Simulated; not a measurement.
# Bi, PBE: a self-consistent calculation at fixed positions

Program: an electronic-structure code (development build), plane waves with its own PAW datasets. The system is an isolated atom, molecule or cluster in a periodic box.

## Input

Lengths are in Å, energies in eV and positions fractional. Keys for the starting density, mixing and convergence are left out.

```yaml
crystal:
  lattice:
    - [5.623965, 0.0, 0.0]
    - [0.0, 6.056635, 0.0]
    - [0.0, 0.0, 7.757452]
  atoms:
    - { symbol: Bi, position: [0.682394, 0.164031, 0.246696] }
kpoints:
  mp_grid: { grid: [1, 1, 1], shift: [0.0, 0.0, 0.0] }
magnetization:
  spin_polarized: false
scf:
  occupations: { method: fermi_dirac }
  lower_state_search: "off"
hamiltonian:
  pseudopotentials: { kind: paw }
  xc: pbe
basis:
  ecutwfc: 420
```

## Result

- Free energy: -12392.7617 eV per cell, -12392.7617 eV per atom (its zero depends on the PAW datasets)
- Energy extrapolated to zero smearing: -12392.5630 eV per cell
- Valence electrons: 15
- k-points at the start of the run: 1
- Spin: not polarised

Electrons near each atom are the smooth valence density's integral over a sphere (radii in Å: Bi 1.40). The spheres may overlap, only waves up to 11 Å⁻¹ are summed, and the values aren't ionic charges.

| Atom | Electrons |
|---|---|
| Bi 1 | 12.67 |

Long-wave Fourier components of the smooth valence density, as its integral over the cell times exp(-iG·r), in electrons:

| h k l | d, Å | Re | Im |
|---|---|---|---|
| 0 0 1 | 7.758 | 0.28 | -13.3 |
| 0 1 0 | 6.057 | 6.41 | -10.7 |
| 1 0 0 | 5.624 | -5.04 | 11.1 |
| 0 1 1 | 4.774 | -9.49 | -5.96 |
| 0 1 -1 | 4.774 | 9.73 | 5.56 |
| 1 0 1 | 4.553 | 9.93 | 4.74 |
| 1 0 -1 | 4.553 | -10.1 | -4.32 |
| 1 1 0 | 4.121 | 5.93 | 8.56 |
| 1 -1 0 | 4.121 | -10.3 | 1.20 |
| 0 0 2 | 3.879 | -9.67 | -0.40 |
| 1 1 1 | 3.639 | 7.90 | -5.23 |
| 1 1 -1 | 3.639 | -7.67 | 5.56 |
| 1 -1 1 | 3.639 | 0.90 | 9.43 |
| 1 -1 -1 | 3.639 | -1.29 | -9.39 |

This state isn't known to be the ground state.
